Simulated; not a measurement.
# F6SnCd, BLYP: a self-consistent calculation at fixed positions

Program: an electronic-structure code (development build), plane waves with its own PAW datasets. The cell is a crystal's, with a point defect. It was generated, and needn't be a real material.

## Input

Lengths are in Å, energies in eV and positions fractional. Keys for the starting density, mixing and convergence are left out.

```yaml
crystal:
  lattice:
    - [5.410683, -0.222682, 0.079159]
    - [-2.898189, 4.738494, -0.190858]
    - [0.199666, -3.241663, 4.67798]
  atoms:
    - { symbol: F, position: [0.418673, 0.255382, 0.254861] }
    - { symbol: F, position: [0.012887, 0.443248, 0.198775] }
    - { symbol: F, position: [0.81381, 0.855614, 0.250903] }
    - { symbol: F, position: [0.588607, 0.810482, 0.783081] }
    - { symbol: Sn, position: [0.982053, 0.580524, 0.746296] }
    - { symbol: F, position: [0.212897, 0.157793, 0.73681] }
    - { symbol: Cd, position: [0.537367, 0.987632, 0.523023] }
    - { symbol: F, position: [0.964444, 0.95973, 0.973714] }
kpoints:
  mp_grid: { grid: [4, 5, 4], shift: [0.5, 0.0, 0.5] }
magnetization:
  spin_polarized: false
scf:
  occupations: { method: gaussian, width: 0.0407 }
  lower_state_search: "off"
hamiltonian:
  pseudopotentials: { kind: paw }
  xc: blyp
total_charge: 1
basis:
  ecutwfc: 420
```

## Result

- Free energy: -19168.6015 eV per cell, -2396.0752 eV per atom (its zero depends on the PAW datasets)
- Energy extrapolated to zero smearing: -19168.5937 eV per cell
- Valence electrons: 75
- k-points at the start of the run: 40
- Spin: not polarised

Electrons near each atom are the smooth valence density's integral over a sphere (radii in Å: F 0.96, Sn 1.40, Cd 1.40). The spheres may overlap, only waves up to 11 Å⁻¹ are summed, and the values aren't ionic charges.

| Atom | Electrons |
|---|---|
| F 1 | 6.42 |
| F 2 | 6.48 |
| F 3 | 6.48 |
| F 4 | 6.49 |
| Sn 5 | 12.19 |
| F 6 | 6.46 |
| Cd 7 | 18.60 |
| F 8 | 6.58 |

Long-wave Fourier components of the smooth valence density, as its integral over the cell times exp(-iG·r), in electrons:

| h k l | d, Å | Re | Im |
|---|---|---|---|
| 0 0 1 | 4.568 | -7.79 | 7.53 |
| 1 -1 0 | 4.476 | -6.97 | 1.81 |
| 0 1 -1 | 4.456 | -2.40 | -0.70 |
| 1 0 0 | 4.262 | -0.26 | 5.67 |
| 1 -1 1 | 4.059 | 18.6 | -8.54 |
| 1 0 -1 | 3.779 | 17.7 | -2.96 |
| 0 1 0 | 3.713 | 15.7 | 4.03 |
| 0 1 -2 | 2.839 | 23.6 | -0.72 |
| 1 -2 1 | 2.768 | 3.01 | -7.94 |
| 1 -1 -1 | 2.722 | 15.6 | 2.61 |
| 1 0 1 | 2.713 | 19.8 | -0.07 |
| 2 -1 0 | 2.698 | -2.08 | -9.43 |
| 1 1 -1 | 2.581 | 3.59 | 4.91 |
| 1 -2 2 | 2.447 | -27.4 | -0.01 |

This state isn't known to be the ground state.
